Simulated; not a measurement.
# I6Sb2, PBE0: a self-consistent calculation at fixed positions

Program: an electronic-structure code (development build), plane waves with its own PAW datasets. The cell is a known structure type with other elements put in, at an estimated volume. It was generated, and needn't be a real material.

## Input

Lengths are in Å, energies in eV and positions fractional. Keys for the starting density, mixing and convergence are left out.

```yaml
crystal:
  lattice:
    - [3.537528, 6.121586, 0.0]
    - [3.537528, -6.121586, 0.0]
    - [2.303317, 0.0, -6.985032]
  atoms:
    - { symbol: I, position: [0.42689, 0.06951, 0.2248] }
    - { symbol: I, position: [0.93049, 0.57311, 0.7752] }
    - { symbol: I, position: [0.57311, 0.93049, 0.7752] }
    - { symbol: I, position: [0.06951, 0.42689, 0.2248] }
    - { symbol: I, position: [0.2147, 0.2147, 0.7737] }
    - { symbol: I, position: [0.7853, 0.7853, 0.2263] }
    - { symbol: Sb, position: [0.1662, 0.8338, 0.0] }
    - { symbol: Sb, position: [0.8338, 0.1662, 0.0] }
kpoints:
  mp_grid: { grid: [2, 2, 2], shift: [0, 0, 0] }
magnetization:
  spin_polarized: false
scf:
  occupations: { method: fermi_dirac, width: 0.1178 }
hamiltonian:
  pseudopotentials: { kind: paw }
  xc: pbe0
basis:
  ecutwfc: 420
```

## Result

The hybrid ran on the mesh above. Its free energy and density were then corrected to a 3×3×3 mesh, by adding the change that a PBE run showed between the two meshes.

- Free energy: -58075.7494 eV per cell, -7259.4687 eV per atom (its zero depends on the PAW datasets)
- Valence electrons: 132
- k-points at the start of the run: 6
- Spin: not polarised

Electrons near each atom are the smooth valence density's integral over a sphere (radii in Å: I 1.40, Sb 1.40). The spheres may overlap, only waves up to 11 Å⁻¹ are summed, and the values aren't ionic charges.

| Atom | Electrons |
|---|---|
| I 1 | 15.20 |
| I 2 | 15.20 |
| I 3 | 15.20 |
| I 4 | 15.20 |
| I 5 | 15.20 |
| I 6 | 15.20 |
| Sb 7 | 13.18 |
| Sb 8 | 13.18 |

Long-wave Fourier components of the smooth valence density, as its integral over the cell times exp(-iG·r), in electrons:

| h k l | d, Å | Re | Im |
|---|---|---|---|
| 0 0 1 | 6.985 | 40.5 | 0.00 |
| 1 -1 0 | 6.122 | -19.9 | 0.00 |
| 0 1 0 | 5.890 | 19.3 | 0.00 |
| 1 0 0 | 5.890 | 19.3 | 0.00 |
| 1 0 1 | 5.272 | 16.1 | 0.00 |
| 0 1 1 | 5.272 | 16.1 | 0.00 |
| 1 -1 1 | 4.604 | -12.6 | 0.00 |
| 1 -1 -1 | 4.604 | -12.6 | 0.00 |
| 0 1 -1 | 3.995 | 8.80 | 0.00 |
| 1 0 -1 | 3.995 | 8.80 | 0.00 |
| 0 0 2 | 3.493 | -45.3 | 0.00 |
| 1 -2 0 | 3.488 | -15.1 | 0.00 |
| 2 -1 0 | 3.488 | -15.1 | 0.00 |
| 1 1 1 | 3.484 | 18.0 | 0.00 |

This state isn't known to be the ground state.
